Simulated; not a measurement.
# Cu2Sb2, PBE: a self-consistent calculation at fixed positions

Program: an electronic-structure code (development build), plane waves with its own PAW datasets. The cell is a known structure type with other elements put in, at an estimated volume. It was generated, and needn't be a real material.

## Input

Lengths are in Å, energies in eV and positions fractional. Keys for the starting density, mixing and convergence are left out.

```yaml
crystal:
  lattice:
    - [5.54601297, 2.77300648, 2.77300648]
    - [2.77300648, 5.54601297, 2.77300648]
    - [2.77300648, 2.77300648, 5.54601297]
  atoms:
    - { symbol: Cu, position: [0.0, 0.0, 0.0], spin: 2.0 }
    - { symbol: Cu, position: [0.5, 0.5, 0.5], spin: 2.0 }
    - { symbol: Sb, position: [0.25, 0.25, 0.25] }
    - { symbol: Sb, position: [0.75, 0.75, 0.75] }
kpoints:
  mp_grid: { grid: [5, 5, 5], shift: [0.5, 0.5, 0.5] }
magnetization:
  spin_polarized: true
scf:
  occupations: { method: fermi_dirac, width: 0.0186 }
hamiltonian:
  pseudopotentials: { kind: paw }
  xc: pbe
basis:
  ecutwfc: 420
```

## Result

- Free energy: -26218.5941 eV per cell, -6554.6485 eV per atom (its zero depends on the PAW datasets)
- Energy extrapolated to zero smearing: -26218.5923 eV per cell
- Valence electrons: 68
- k-points at the start of the run: 19
- Spin: collinear, with every site's spin moment under 0.01 μB

Electrons near each atom are the smooth valence density's integral over a sphere (radii in Å: Cu 1.40, Sb 1.40). The spheres may overlap, only waves up to 11 Å⁻¹ are summed, and the values aren't ionic charges.

| Atom | Electrons |
|---|---|
| Cu 1 | 18.40 |
| Cu 2 | 18.40 |
| Sb 3 | 12.99 |
| Sb 4 | 12.99 |

Long-wave Fourier components of the smooth valence density, as its integral over the cell times exp(-iG·r), in electrons:

| h k l | d, Å | Re | Im |
|---|---|---|---|
| 1 0 1 | 3.202 | 11.3 | 0.00 |
| 1 1 0 | 3.202 | 11.3 | 0.00 |
| 0 1 1 | 3.202 | 11.3 | 0.00 |
| 2 2 2 | 3.202 | 11.3 | 0.00 |
| 2 1 1 | 2.773 | 44.4 | 0.00 |
| 1 1 2 | 2.773 | 44.4 | 0.00 |
| 1 2 1 | 2.773 | 44.4 | 0.00 |
| 0 1 -1 | 1.961 | 33.8 | 0.00 |
| 1 0 -1 | 1.961 | 33.8 | 0.00 |
| 1 -1 0 | 1.961 | 33.8 | 0.00 |
| 2 3 3 | 1.961 | 33.8 | 0.00 |
| 3 2 3 | 1.961 | 33.8 | 0.00 |
| 3 3 2 | 1.961 | 33.8 | 0.00 |
| 0 0 2 | 1.672 | 10.1 | 0.00 |

This state isn't known to be the ground state.
